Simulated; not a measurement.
# GeMg2, LDA with spin-orbit coupling: a self-consistent calculation at fixed positions

Program: an electronic-structure code (development build), plane waves with its own PAW datasets. The cell is a known structure type with other elements put in, at an estimated volume. It was generated, and needn't be a real material.

## Input

Lengths are in Å, energies in eV and positions fractional. Keys for the starting density, mixing and convergence are left out.

```yaml
crystal:
  lattice:
    - [0.0, 3.233316, 3.233316]
    - [3.233316, 0.0, 3.233316]
    - [3.233316, 3.233316, 0.0]
  atoms:
    - { symbol: Ge, position: [0.0, 0.0, 0.0] }
    - { symbol: Mg, position: [0.25, 0.25, 0.25] }
    - { symbol: Mg, position: [0.75, 0.75, 0.75] }
kpoints:
  mp_grid: { grid: [5, 5, 5], shift: [0.0, 0.0, 0.0] }
magnetization:
  noncollinear: true
  spin_orbit: true
scf:
  occupations: { method: fermi_dirac }
hamiltonian:
  pseudopotentials: { kind: paw_fr }
  xc: lda
basis:
  ecutwfc: 420
```

## Result

- Free energy: -8019.9027 eV per cell, -2673.3009 eV per atom (its zero depends on the PAW datasets)
- Energy extrapolated to zero smearing: -8019.8976 eV per cell
- Valence electrons: 34
- k-points at the start of the run: 10
- Spin: spinor wavefunctions, with every site's spin moment under 0.01 μB

Electrons near each atom are the smooth valence density's integral over a sphere (radii in Å: Ge 1.40, Mg 1.40). The spheres may overlap, only waves up to 11 Å⁻¹ are summed, and the values aren't ionic charges.

| Atom | Electrons |
|---|---|
| Ge 1 | 13.01 |
| Mg 2 | 8.91 |
| Mg 3 | 8.91 |

Long-wave Fourier components of the smooth valence density, as its integral over the cell times exp(-iG·r), in electrons:

| h k l | d, Å | Re | Im |
|---|---|---|---|
| 1 1 1 | 3.733 | 10.9 | 0.00 |
| 0 1 0 | 3.733 | 10.9 | 0.00 |
| 1 0 0 | 3.733 | 10.9 | 0.00 |
| 0 0 1 | 3.733 | 10.9 | 0.00 |
| 0 1 1 | 3.233 | -4.42 | 0.00 |
| 1 0 1 | 3.233 | -4.42 | 0.00 |
| 1 1 0 | 3.233 | -4.42 | 0.00 |
| 1 1 2 | 2.286 | 20.4 | 0.00 |
| 1 -1 0 | 2.286 | 20.4 | 0.00 |
| 0 1 -1 | 2.286 | 20.4 | 0.00 |
| 1 0 -1 | 2.286 | 20.4 | 0.00 |
| 1 2 1 | 2.286 | 20.4 | 0.00 |
| 2 1 1 | 2.286 | 20.4 | 0.00 |
| 0 1 2 | 1.950 | 7.02 | 0.00 |

This state isn't known to be the ground state.
